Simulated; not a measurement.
# Pb8Cl16, r2SCAN: a self-consistent calculation at fixed positions

Program: an electronic-structure code (development build), plane waves with its own PAW datasets. The cell is a slab in vacuum. It was generated, and needn't be a real material.

## Input

Lengths are in Å, energies in eV and positions fractional. Keys for the starting density, mixing and convergence are left out.

```yaml
crystal:
  lattice:
    - [4.678806, 0.0, 0.0]
    - [-0.599642, -7.542257, 0.0]
    - [0.0, 0.0, 34.98968992]
  atoms:
    - { symbol: Pb, position: [0.239659, 0.286096, 0.29819812] }
    - { symbol: Pb, position: [0.342238, 0.236815, 0.55549958] }
    - { symbol: Pb, position: [0.661033, 0.720574, 0.2429287] }
    - { symbol: Pb, position: [0.872372, 0.741295, 0.50938715] }
    - { symbol: Pb, position: [0.88231, 0.218791, 0.42716823] }
    - { symbol: Pb, position: [0.89928, 0.197699, 0.68592891] }
    - { symbol: Pb, position: [0.293766, 0.752096, 0.38094336] }
    - { symbol: Pb, position: [0.333356, 0.689905, 0.63438535] }
    - { symbol: Cl, position: [0.255992, 0.838531, 0.27897815] }
    - { symbol: Cl, position: [0.341036, 0.774671, 0.55420006] }
    - { symbol: Cl, position: [0.80075, 0.153245, 0.25463341] }
    - { symbol: Cl, position: [0.707732, 0.133062, 0.52062826] }
    - { symbol: Cl, position: [0.792865, 0.627835, 0.41889933] }
    - { symbol: Cl, position: [0.985569, 0.630509, 0.67630671] }
    - { symbol: Cl, position: [0.363746, 0.357663, 0.3751896] }
    - { symbol: Cl, position: [0.304662, 0.31777, 0.65230009] }
    - { symbol: Cl, position: [0.299862, 0.439478, 0.48063542] }
    - { symbol: Cl, position: [0.483639, 0.456884, 0.7570713] }
    - { symbol: Cl, position: [0.707816, 0.527277, 0.32219252] }
    - { symbol: Cl, position: [0.797571, 0.502954, 0.58674608] }
    - { symbol: Cl, position: [0.752059, 0.978612, 0.35557692] }
    - { symbol: Cl, position: [0.863772, 0.965009, 0.61797139] }
    - { symbol: Cl, position: [0.309603, 0.985302, 0.45538304] }
    - { symbol: Cl, position: [0.501889, 0.949004, 0.70615265] }
kpoints:
  mp_grid: { grid: [4, 3, 1], shift: [0.5, 0.0, 0.0] }
magnetization:
  spin_polarized: false
scf:
  occupations: { method: fermi_dirac }
  lower_state_search: "off"
hamiltonian:
  pseudopotentials: { kind: paw }
  xc: r2scan
efield:
  axis: 3
  dipole_correction: true
basis:
  ecutwfc: 500
```

## Result

- Free energy: -112725.1578 eV per cell, -4696.8816 eV per atom (its zero depends on the PAW datasets)
- Energy extrapolated to zero smearing: -112724.9912 eV per cell
- Valence electrons: 224
- k-points at the start of the run: 6
- Spin: not polarised

Electrons near each atom are the smooth valence density's integral over a sphere (radii in Å: Pb 1.40, Cl 1.28). The spheres may overlap, only waves up to 11 Å⁻¹ are summed, and the values aren't ionic charges.

| Atom | Electrons |
|---|---|
| Pb 1 | 11.77 |
| Pb 2 | 11.88 |
| Pb 3 | 11.82 |
| Pb 4 | 11.70 |
| Pb 5 | 11.67 |
| Pb 6 | 11.86 |
| Pb 7 | 11.73 |
| Pb 8 | 12.03 |
| Cl 9 | 6.22 |
| Cl 10 | 6.23 |
| Cl 11 | 6.20 |
| Cl 12 | 6.36 |
| Cl 13 | 6.23 |
| Cl 14 | 6.40 |
| Cl 15 | 6.23 |
| Cl 16 | 6.34 |
| Cl 17 | 6.18 |
| Cl 18 | 5.95 |
| Cl 19 | 6.20 |
| Cl 20 | 6.18 |
| Cl 21 | 6.19 |
| Cl 22 | 6.19 |
| Cl 23 | 6.18 |
| Cl 24 | 6.17 |

Long-wave Fourier components of the smooth valence density, as its integral over the cell times exp(-iG·r), in electrons:

| h k l | d, Å | Re | Im |
|---|---|---|---|
| 0 0 1 | 34.990 | -134 | -13.5 |
| 0 0 2 | 17.495 | -9.15 | -3.69 |
| 0 0 3 | 11.663 | 40.3 | 16.5 |
| 0 0 4 | 8.747 | 5.41 | 3.73 |
| 0 1 0 | 7.542 | -5.61 | 2.36 |
| 0 1 1 | 7.373 | 8.68 | -2.82 |
| 0 1 -1 | 7.373 | -5.66 | 2.37 |
| 0 0 5 | 6.998 | -15.0 | -18.0 |
| 0 1 2 | 6.926 | 6.87 | -1.07 |
| 0 1 -2 | 6.926 | 0.18 | 1.94 |
| 0 1 3 | 6.333 | -13.7 | -2.37 |
| 0 1 -3 | 6.333 | 5.72 | -3.88 |
| 0 0 6 | 5.832 | -5.91 | -6.71 |
| 0 1 4 | 5.712 | 4.66 | 2.30 |

This state isn't known to be the ground state.
